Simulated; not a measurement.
# Ca7S8, r2SCAN: a self-consistent calculation at fixed positions

Program: an electronic-structure code (development build), plane waves with its own PAW datasets. The cell is a crystal's, with a point defect. It was generated, and needn't be a real material.

## Input

Lengths are in Å, energies in eV and positions fractional. Keys for the starting density, mixing and convergence are left out.

```yaml
crystal:
  lattice:
    - [0.0, 5.64981468, 5.64981468]
    - [5.64981468, 0.0, 5.64981468]
    - [5.64981468, 5.64981468, 0.0]
  atoms:
    - { symbol: Ca, position: [0.0, 0.0, 0.5] }
    - { symbol: Ca, position: [0.0, 0.5, 0.0] }
    - { symbol: Ca, position: [0.0, 0.5, 0.5] }
    - { symbol: Ca, position: [0.5, 0.0, 0.0] }
    - { symbol: Ca, position: [0.5, 0.0, 0.5] }
    - { symbol: Ca, position: [0.5, 0.5, 0.0] }
    - { symbol: Ca, position: [0.5, 0.5, 0.5] }
    - { symbol: S, position: [0.25, 0.25, 0.25] }
    - { symbol: S, position: [0.25, 0.25, 0.75], spin: 0.3333 }
    - { symbol: S, position: [0.25, 0.75, 0.25], spin: 0.3333 }
    - { symbol: S, position: [0.25, 0.75, 0.75], spin: 0.3333 }
    - { symbol: S, position: [0.75, 0.25, 0.25], spin: 0.3333 }
    - { symbol: S, position: [0.75, 0.25, 0.75], spin: 0.3333 }
    - { symbol: S, position: [0.75, 0.75, 0.25], spin: 0.3333 }
    - { symbol: S, position: [0.75, 0.75, 0.75] }
kpoints:
  mp_grid: { grid: [3, 3, 3], shift: [0.0, 0.0, 0.0] }
magnetization:
  spin_polarized: true
scf:
  occupations: { method: gaussian, width: 0.0527 }
hamiltonian:
  pseudopotentials: { kind: paw }
  xc: r2scan
basis:
  ecutwfc: 500
```

## Result

- Free energy: -20029.4008 eV per cell, -1335.2934 eV per atom (its zero depends on the PAW datasets)
- Energy extrapolated to zero smearing: -20029.3968 eV per cell
- Valence electrons: 118
- k-points at the start of the run: 4
- Spin: collinear
- Total spin moment of the cell: about 1.8 μB

Electrons near each atom are the smooth valence density's integral over a sphere (radii in Å: Ca 1.40, S 1.32). The spheres may overlap, only waves up to 11 Å⁻¹ are summed, and the values aren't ionic charges. The spin moments are the program's own, from other spheres that don't overlap.

| Atom | Electrons | Spin moment, μB |
|---|---|---|
| Ca 1 | 8.45 | 0.00 |
| Ca 2 | 8.45 | 0.00 |
| Ca 3 | 8.45 | 0.00 |
| Ca 4 | 8.45 | 0.00 |
| Ca 5 | 8.45 | 0.00 |
| Ca 6 | 8.45 | 0.00 |
| Ca 7 | 8.48 | 0.02 |
| S 8 | 5.43 | 0.01 |
| S 9 | 5.31 | 0.23 |
| S 10 | 5.31 | 0.23 |
| S 11 | 5.31 | 0.23 |
| S 12 | 5.31 | 0.23 |
| S 13 | 5.31 | 0.23 |
| S 14 | 5.31 | 0.23 |
| S 15 | 5.43 | 0.01 |

Long-wave Fourier components of the smooth valence density, as its integral over the cell times exp(-iG·r), in electrons:

| h k l | d, Å | Re | Im |
|---|---|---|---|
| 0 0 1 | 6.524 | -8.41 | 0.00 |
| 0 1 0 | 6.524 | -8.41 | 0.00 |
| 1 0 0 | 6.524 | -8.41 | 0.00 |
| 1 1 1 | 6.524 | -8.41 | 0.00 |
| 0 1 1 | 5.650 | -8.02 | 0.00 |
| 1 0 1 | 5.650 | -8.02 | 0.00 |
| 1 1 0 | 5.650 | -8.02 | 0.00 |
| 0 1 -1 | 3.995 | -6.71 | 0.00 |
| 1 0 -1 | 3.995 | -6.71 | 0.00 |
| 1 1 2 | 3.995 | -6.71 | 0.00 |
| 1 2 1 | 3.995 | -6.71 | 0.00 |
| 1 -1 0 | 3.995 | -6.71 | 0.00 |
| 2 1 1 | 3.995 | -6.71 | 0.00 |
| 0 1 2 | 3.407 | -6.10 | 0.00 |

This state isn't known to be the ground state.
